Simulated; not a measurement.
# Sn2Cd2S8Li4, r2SCAN: a self-consistent calculation at fixed positions

Program: an electronic-structure code (development build), plane waves with its own PAW datasets. The cell is a known structure type with other elements put in, at an estimated volume, with no exact symmetry. It was generated, and needn't be a real material.

## Input

Lengths are in Å, energies in eV and positions fractional. Keys for the starting density, mixing and convergence are left out.

```yaml
crystal:
  lattice:
    - [7.93016994, -0.09539732, -0.13158272]
    - [-0.08356075, 6.72430749, 0.19632746]
    - [-0.10732111, 0.18280969, 6.32142]
  atoms:
    - { symbol: Sn, position: [0.491882, 0.162484, 0.808349] }
    - { symbol: Sn, position: [0.029238, 0.848961, 0.307924] }
    - { symbol: Cd, position: [0.504905, 0.845807, 0.319976] }
    - { symbol: Cd, position: [0.003326, 0.128032, 0.799546] }
    - { symbol: S, position: [0.49083, 0.183344, 0.187728] }
    - { symbol: S, position: [0.010135, 0.818158, 0.687843] }
    - { symbol: S, position: [0.514661, 0.834699, 0.704518] }
    - { symbol: S, position: [0.985118, 0.157148, 0.202106] }
    - { symbol: S, position: [0.24104, 0.310433, 0.677635] }
    - { symbol: S, position: [0.243433, 0.66613, 0.205927] }
    - { symbol: S, position: [0.765216, 0.336875, 0.687096] }
    - { symbol: S, position: [0.75938, 0.684552, 0.21213] }
    - { symbol: Li, position: [0.250511, 0.34178, 0.285919] }
    - { symbol: Li, position: [0.264423, 0.651064, 0.799192] }
    - { symbol: Li, position: [0.789117, 0.340052, 0.295351] }
    - { symbol: Li, position: [0.746325, 0.658524, 0.813424] }
kpoints:
  mp_grid: { grid: [3, 3, 3], shift: [0.5, 0.5, 0.5] }
magnetization:
  spin_polarized: false
scf:
  occupations: { method: methfessel_paxton, width: 0.0126 }
  lower_state_search: "off"
hamiltonian:
  pseudopotentials: { kind: paw }
  xc: r2scan
basis:
  ecutwfc: 500
```

## Result

- Free energy: -36694.7066 eV per cell, -2293.4192 eV per atom (its zero depends on the PAW datasets)
- Energy extrapolated to zero smearing: -36694.7066 eV per cell
- Valence electrons: 128
- k-points at the start of the run: 14
- Spin: not polarised

Electrons near each atom are the smooth valence density's integral over a sphere (radii in Å: Sn 1.40, Cd 1.40, S 1.32, Li 1.40). The spheres may overlap, only waves up to 11 Å⁻¹ are summed, and the values aren't ionic charges.

| Atom | Electrons |
|---|---|
| Sn 1 | 12.34 |
| Sn 2 | 12.62 |
| Cd 3 | 18.93 |
| Cd 4 | 19.05 |
| S 5 | 5.45 |
| S 6 | 5.56 |
| S 7 | 5.50 |
| S 8 | 5.62 |
| S 9 | 5.50 |
| S 10 | 5.53 |
| S 11 | 5.36 |
| S 12 | 5.43 |
| Li 13 | 3.06 |
| Li 14 | 2.83 |
| Li 15 | 3.05 |
| Li 16 | 2.96 |

Long-wave Fourier components of the smooth valence density, as the integral over the cell of the density times exp(-iG·r), in electrons:

| h k l | d, Å | Re | Im |
|---|---|---|---|
| 1 0 0 | 7.925 | 1.53 | -2.39 |
| 0 1 0 | 6.715 | 31.0 | 1.46 |
| 0 0 1 | 6.311 | -3.18 | 0.14 |
| 1 -1 0 | 5.182 | 2.55 | 7.04 |
| 1 1 0 | 5.066 | 2.03 | -9.60 |
| 1 0 -1 | 5.017 | 3.95 | -9.93 |
| 1 0 1 | 4.861 | 2.81 | 10.6 |
| 0 1 1 | 4.736 | 33.0 | -11.6 |
| 0 1 -1 | 4.472 | -32.9 | -15.3 |
| 1 -1 -1 | 4.140 | 2.45 | -11.6 |
| 1 1 1 | 3.995 | 2.82 | 8.94 |
| 2 0 0 | 3.963 | 41.4 | -2.42 |
| 1 1 -1 | 3.908 | 2.93 | -3.07 |
| 1 -1 1 | 3.882 | 5.13 | 7.06 |

This state isn't known to be the ground state.
